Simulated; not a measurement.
# In4O4, PBE: a self-consistent calculation at fixed positions

Program: an electronic-structure code (development build), plane waves with its own PAW datasets. The cell is a known structure type with other elements put in, then strained and with its atoms displaced. It was generated, and needn't be a real material.

## Input

Lengths are in Å, energies in eV and positions fractional. Keys for the starting density, mixing and convergence are left out.

```yaml
crystal:
  lattice:
    - [3.936592, -0.019686, -0.057622]
    - [-0.047153, 9.343818, 0.066942]
    - [-0.051099, 0.024784, 3.587725]
  atoms:
    - { symbol: In, position: [0.172124, 0.116883, 0.01987] }
    - { symbol: In, position: [0.879698, 0.853888, 0.998749] }
    - { symbol: In, position: [0.550429, 0.408116, 0.494534] }
    - { symbol: In, position: [0.335898, 0.630379, 0.450867] }
    - { symbol: O, position: [0.011336, 0.386953, 0.921515] }
    - { symbol: O, position: [0.022364, 0.671157, 0.910226] }
    - { symbol: O, position: [0.459371, 0.152482, 0.491183] }
    - { symbol: O, position: [0.464177, 0.851634, 0.498753] }
kpoints:
  mp_grid: { grid: [5, 2, 5], shift: [0.5, 0.5, 0.0] }
magnetization:
  spin_polarized: false
scf:
  occupations: { method: cold, width: 0.1893 }
  lower_state_search: "off"
hamiltonian:
  pseudopotentials: { kind: paw }
  xc: pbe
basis:
  ecutwfc: 420
```

## Result

- Free energy: -24656.2972 eV per cell, -3082.0372 eV per atom (its zero depends on the PAW datasets)
- Energy extrapolated to zero smearing: -24656.2972 eV per cell
- Valence electrons: 76
- k-points at the start of the run: 25
- Spin: not polarised

Electrons near each atom are the smooth valence density's integral over a sphere (radii in Å: In 1.40, O 0.95). The spheres may overlap, only waves up to 11 Å⁻¹ are summed, and the values aren't ionic charges.

| Atom | Electrons |
|---|---|
| In 1 | 11.47 |
| In 2 | 11.80 |
| In 3 | 11.50 |
| In 4 | 11.80 |
| O 5 | 5.45 |
| O 6 | 5.75 |
| O 7 | 5.57 |
| O 8 | 5.54 |

Long-wave Fourier components of the smooth valence density, as its integral over the cell times exp(-iG·r), in electrons:

| h k l | d, Å | Re | Im |
|---|---|---|---|
| 0 1 0 | 9.343 | -2.40 | 4.94 |
| 0 2 0 | 4.671 | -3.47 | -0.19 |
| 1 0 0 | 3.935 | -2.11 | -10.3 |
| 1 -1 0 | 3.639 | 7.90 | -4.53 |
| 1 1 0 | 3.614 | 2.49 | 4.55 |
| 0 0 1 | 3.586 | -1.00 | 0.78 |
| 0 1 1 | 3.364 | 12.6 | -1.13 |
| 0 1 -1 | 3.333 | 12.6 | 2.62 |
| 0 3 0 | 3.114 | -6.30 | -9.86 |
| 1 -2 0 | 3.024 | 17.7 | 0.56 |
| 1 2 0 | 2.995 | -23.0 | 0.10 |
| 0 2 1 | 2.864 | -5.48 | -0.26 |
| 0 2 -1 | 2.826 | 0.82 | 1.83 |
| 1 0 -1 | 2.689 | 35.6 | -2.01 |

This state isn't known to be the ground state.
